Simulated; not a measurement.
# Al2Ag2Se4, r2SCAN: a self-consistent calculation at fixed positions

Program: an electronic-structure code (development build), plane waves with its own PAW datasets. The cell is a known structure type with other elements put in, at an estimated volume. It was generated, and needn't be a real material.

## Input

Lengths are in Å, energies in eV and positions fractional. Keys for the starting density, mixing and convergence are left out.

```yaml
crystal:
  lattice:
    - [0.0, 5.885507, 0.0]
    - [5.885507, 0.0, 0.0]
    - [2.942754, 2.942754, -5.529348]
  atoms:
    - { symbol: Al, position: [0.5, 0.5, 0.0] }
    - { symbol: Al, position: [0.25, 0.75, 0.5] }
    - { symbol: Ag, position: [0.0, 0.0, 0.0] }
    - { symbol: Ag, position: [0.75, 0.25, 0.5] }
    - { symbol: Se, position: [0.375, 0.385, 0.75] }
    - { symbol: Se, position: [0.615, 0.125, 0.25] }
    - { symbol: Se, position: [0.875, 0.865, 0.75] }
    - { symbol: Se, position: [0.135, 0.625, 0.25] }
kpoints:
  mp_grid: { grid: [4, 4, 3], shift: [0.0, 0.0, 0.5] }
magnetization:
  spin_polarized: false
scf:
  occupations: { method: fermi_dirac, width: 0.0122 }
  lower_state_search: "off"
hamiltonian:
  pseudopotentials: { kind: paw }
  xc: r2scan
basis:
  ecutwfc: 500
```

## Result

- Free energy: -38206.6650 eV per cell, -4775.8331 eV per atom (its zero depends on the PAW datasets)
- Energy extrapolated to zero smearing: -38206.6650 eV per cell
- Valence electrons: 108
- k-points at the start of the run: 17
- Spin: not polarised

Electrons near each atom are the smooth valence density's integral over a sphere (radii in Å: Al 1.40, Ag 1.40, Se 1.40). The spheres may overlap, only waves up to 11 Å⁻¹ are summed, and the values aren't ionic charges.

| Atom | Electrons |
|---|---|
| Al 1 | 2.07 |
| Al 2 | 2.07 |
| Ag 3 | 18.23 |
| Ag 4 | 18.23 |
| Se 5 | 15.23 |
| Se 6 | 15.23 |
| Se 7 | 15.23 |
| Se 8 | 15.23 |

Long-wave Fourier components of the smooth valence density, as its integral over the cell times exp(-iG·r), in electrons:

| h k l | d, Å | Re | Im |
|---|---|---|---|
| 0 1 0 | 5.196 | 13.5 | -13.5 |
| 0 1 1 | 5.196 | 13.5 | 13.5 |
| 1 0 0 | 5.196 | 13.5 | 13.5 |
| 1 0 1 | 5.196 | 13.5 | -13.5 |
| 1 1 2 | 3.325 | 28.3 | -46.4 |
| 1 1 0 | 3.325 | 28.3 | 46.4 |
| 1 -1 1 | 3.325 | 28.3 | 46.4 |
| 1 -1 -1 | 3.325 | 28.3 | -46.4 |
| 0 1 2 | 3.124 | 13.6 | -13.6 |
| 0 1 -1 | 3.124 | 13.6 | 13.6 |
| 1 0 2 | 3.124 | 13.6 | 13.6 |
| 1 0 -1 | 3.124 | 13.6 | -13.6 |
| 0 2 1 | 2.943 | -17.1 | 0.00 |
| 2 0 1 | 2.943 | -17.1 | 0.00 |

This state isn't known to be the ground state.
